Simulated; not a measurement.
# Ca2Ti2O6, r2SCAN: a self-consistent calculation at fixed positions

Program: an electronic-structure code (development build), plane waves with its own PAW datasets. The cell matches entry 1011211 of the Crystallography Open Database, at 0.989 times its volume per atom.

## Input

Lengths are in Å, energies in eV and positions fractional. Keys for the starting density, mixing and convergence are left out.

```yaml
crystal:
  lattice:
    - [3.78056741, 0.0, 0.0]
    - [0.0, 3.78056741, 0.0]
    - [0.0, 0.0, 7.56113482]
  atoms:
    - { symbol: Ca, position: [0.0, 0.0, 0.0] }
    - { symbol: Ca, position: [0.0, 0.0, 0.5] }
    - { symbol: Ti, position: [0.5, 0.5, 0.25] }
    - { symbol: Ti, position: [0.5, 0.5, 0.75] }
    - { symbol: O, position: [0.5, 0.5, 0.0] }
    - { symbol: O, position: [0.5, 0.5, 0.5] }
    - { symbol: O, position: [0.0, 0.5, 0.25] }
    - { symbol: O, position: [0.0, 0.5, 0.75] }
    - { symbol: O, position: [0.5, 0.0, 0.25] }
    - { symbol: O, position: [0.5, 0.0, 0.75] }
kpoints:
  mp_grid: { grid: [5, 5, 3], shift: [0.5, 0.5, 0.0] }
magnetization:
  spin_polarized: false
scf:
  occupations: { method: fermi_dirac }
hamiltonian:
  pseudopotentials: { kind: paw }
  xc: r2scan
basis:
  ecutwfc: 500
```

## Result

- Free energy: -12081.6020 eV per cell, -1208.1602 eV per atom (its zero depends on the PAW datasets)
- Energy extrapolated to zero smearing: -12081.6020 eV per cell
- Valence electrons: 80
- k-points at the start of the run: 12
- Spin: not polarised

Electrons near each atom are the smooth valence density's integral over a sphere (radii in Å: Ca 1.40, Ti 1.40, O 0.95). The spheres may overlap, only waves up to 11 Å⁻¹ are summed, and the values aren't ionic charges.

| Atom | Electrons |
|---|---|
| Ca 1 | 8.38 |
| Ca 2 | 8.38 |
| Ti 3 | 12.68 |
| Ti 4 | 12.68 |
| O 5 | 5.84 |
| O 6 | 5.84 |
| O 7 | 5.84 |
| O 8 | 5.84 |
| O 9 | 5.84 |
| O 10 | 5.84 |

Long-wave Fourier components of the smooth valence density, as its integral over the cell times exp(-iG·r), in electrons:

| h k l | d, Å | Re | Im |
|---|---|---|---|
| 0 0 2 | 3.781 | -13.7 | 0.00 |
| 0 1 0 | 3.781 | -13.7 | 0.00 |
| 1 0 0 | 3.781 | -13.7 | 0.00 |
| 0 1 2 | 2.673 | 14.7 | 0.00 |
| 0 1 -2 | 2.673 | 14.7 | 0.00 |
| 1 0 2 | 2.673 | 14.7 | 0.00 |
| 1 0 -2 | 2.673 | 14.7 | 0.00 |
| 1 1 0 | 2.673 | 14.7 | 0.00 |
| 1 -1 0 | 2.673 | 14.7 | 0.00 |
| 1 1 2 | 2.183 | 18.1 | 0.00 |
| 1 1 -2 | 2.183 | 18.1 | 0.00 |
| 1 -1 2 | 2.183 | 18.1 | 0.00 |
| 1 -1 -2 | 2.183 | 18.1 | 0.00 |
| 0 0 4 | 1.890 | 32.3 | 0.00 |

This state isn't known to be the ground state.
